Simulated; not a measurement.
# Mg2Si2Al6, a composed functional: a self-consistent calculation at fixed positions

Program: an electronic-structure code (development build), plane waves with its own PAW datasets. The cell is a known structure type with other elements put in, at an estimated volume. It was generated, and needn't be a real material.

## Input

Lengths are in Å, energies in eV and positions fractional. Keys for the starting density, mixing and convergence are left out.

```yaml
crystal:
  lattice:
    - [2.661823, 4.610408, 0.0]
    - [-2.661823, 4.610408, 0.0]
    - [-2.661823, 1.536799, 5.087993]
  atoms:
    - { symbol: Mg, position: [0.36029, 0.27942, 0.08087] }
    - { symbol: Mg, position: [0.63971, 0.72058, 0.91913] }
    - { symbol: Si, position: [0.15773, 0.68454, 0.47319] }
    - { symbol: Si, position: [0.84227, 0.31546, 0.52681] }
    - { symbol: Al, position: [0.56256, 0.23448, 0.71868] }
    - { symbol: Al, position: [0.20296, 0.84388, 0.71868] }
    - { symbol: Al, position: [0.95316, 0.48428, 0.71868] }
    - { symbol: Al, position: [0.43744, 0.76552, 0.28132] }
    - { symbol: Al, position: [0.79704, 0.15612, 0.28132] }
    - { symbol: Al, position: [0.04684, 0.51572, 0.28132] }
kpoints:
  mp_grid: { grid: [3, 3, 2], shift: [0, 0, 0] }
magnetization:
  spin_polarized: false
scf:
  occupations: { method: fermi_dirac }
hamiltonian:
  pseudopotentials: { kind: paw }
  xc: { exchange: pbe, correlation: pbe, exx: { coeff: 0.333 } }
basis:
  ecutwfc: 420
```

## Result

The hybrid ran on the mesh above. Its free energy and density were then corrected to a 4×5×4 mesh, by adding the change that a PBE run showed between the two meshes.

- Free energy: -8323.9602 eV per cell, -832.3960 eV per atom (its zero depends on the PAW datasets)
- Valence electrons: 46
- k-points at the start of the run: 10
- Spin: not polarised

Electrons near each atom are the smooth valence density's integral over a sphere (radii in Å: Mg 1.40, Si 1.40, Al 1.40). The spheres may overlap, only waves up to 11 Å⁻¹ are summed, and the values aren't ionic charges.

| Atom | Electrons |
|---|---|
| Mg 1 | 9.91 |
| Mg 2 | 9.91 |
| Si 3 | 5.27 |
| Si 4 | 5.27 |
| Al 5 | 3.15 |
| Al 6 | 3.15 |
| Al 7 | 3.16 |
| Al 8 | 3.15 |
| Al 9 | 3.15 |
| Al 10 | 3.16 |

Long-wave Fourier components of the smooth valence density, as its integral over the cell times exp(-iG·r), in electrons:

| h k l | d, Å | Re | Im |
|---|---|---|---|
| 0 0 1 | 5.088 | 7.73 | 0.00 |
| 0 1 1 | 4.413 | -7.03 | 0.00 |
| 1 1 0 | 4.413 | -7.05 | 0.00 |
| 1 0 0 | 4.413 | -7.02 | 0.00 |
| 0 1 0 | 3.946 | -5.43 | 0.00 |
| 1 1 1 | 3.946 | -5.46 | 0.00 |
| 1 0 -1 | 3.946 | -5.42 | 0.00 |
| 0 1 2 | 2.940 | -14.6 | 0.00 |
| 1 1 -1 | 2.940 | -14.6 | 0.00 |
| 1 0 1 | 2.940 | -14.6 | 0.00 |
| 1 2 1 | 2.662 | 14.3 | 0.00 |
| 1 -1 -1 | 2.662 | 14.4 | 0.00 |
| 2 1 0 | 2.662 | 14.5 | 0.00 |
| 0 1 -1 | 2.545 | 4.43 | 0.00 |

This state isn't known to be the ground state.
